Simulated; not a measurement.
# S4CoInCd, a composed functional: a self-consistent calculation at fixed positions

Program: an electronic-structure code (development build), plane waves with its own PAW datasets. The cell is a known structure type with other elements put in, at an estimated volume. It was generated, and needn't be a real material.

## Input

Lengths are in Å, energies in eV and positions fractional. Keys for the starting density, mixing and convergence are left out.

```yaml
crystal:
  lattice:
    - [3.85944266, 0.0, 0.0]
    - [-1.92972133, 3.34237571, 0.0]
    - [0.0, 0.0, 12.54441989]
  atoms:
    - { symbol: S, position: [0.0, 0.0, 0.342] }
    - { symbol: S, position: [0.3333, 0.6667, 0.102] }
    - { symbol: Co, position: [0.3333, 0.6667, 0.286] }
    - { symbol: In, position: [0.3333, 0.6667, 0.804] }
    - { symbol: Cd, position: [0.0, 0.0, 0.537] }
    - { symbol: S, position: [0.6667, 0.3333, 0.923] }
    - { symbol: S, position: [0.3333, 0.6667, 0.611] }
kpoints:
  mp_grid: { grid: [5, 5, 2], shift: [0.0, 0.0, 0.0] }
magnetization:
  spin_polarized: false
scf:
  occupations: { method: fermi_dirac }
  lower_state_search: "off"
hamiltonian:
  pseudopotentials: { kind: paw }
  xc: { exchange: { b88: 0.74, slater: 0.26 }, correlation: pbe }
basis:
  ecutwfc: 420
```

## Result

- Free energy: -22454.6674 eV per cell, -3207.8096 eV per atom (its zero depends on the PAW datasets)
- Energy extrapolated to zero smearing: -22454.5571 eV per cell
- Valence electrons: 74
- k-points at the start of the run: 18
- Spin: not polarised

Electrons near each atom are the smooth valence density's integral over a sphere (radii in Å: S 1.32, Co 1.39, In 1.40, Cd 1.40). The spheres may overlap, only waves up to 11 Å⁻¹ are summed, and the values aren't ionic charges.

| Atom | Electrons |
|---|---|
| S 1 | 5.34 |
| S 2 | 4.93 |
| Co 3 | 16.50 |
| In 4 | 11.42 |
| Cd 5 | 18.99 |
| S 6 | 5.06 |
| S 7 | 5.53 |

Long-wave Fourier components of the smooth valence density, as its integral over the cell times exp(-iG·r), in electrons:

| h k l | d, Å | Re | Im |
|---|---|---|---|
| 0 0 1 | 12.544 | -16.3 | -1.93 |
| 0 0 2 | 6.272 | -3.60 | 4.72 |
| 0 0 3 | 4.181 | -6.44 | 19.4 |
| 0 1 0 | 3.342 | 2.16 | 21.1 |
| 1 0 0 | 3.342 | 2.16 | -21.1 |
| 1 -1 0 | 3.342 | 2.14 | 21.1 |
| 0 1 1 | 3.230 | -11.0 | 0.14 |
| 0 1 -1 | 3.230 | -21.8 | -5.00 |
| 1 0 1 | 3.230 | -21.8 | 5.00 |
| 1 0 -1 | 3.230 | -11.0 | -0.14 |
| 1 -1 1 | 3.230 | -11.0 | 0.15 |
| 1 -1 -1 | 3.230 | -21.8 | -5.00 |
| 0 0 4 | 3.136 | 9.71 | -30.7 |
| 0 1 2 | 2.950 | 15.4 | -22.2 |

This state isn't known to be the ground state.
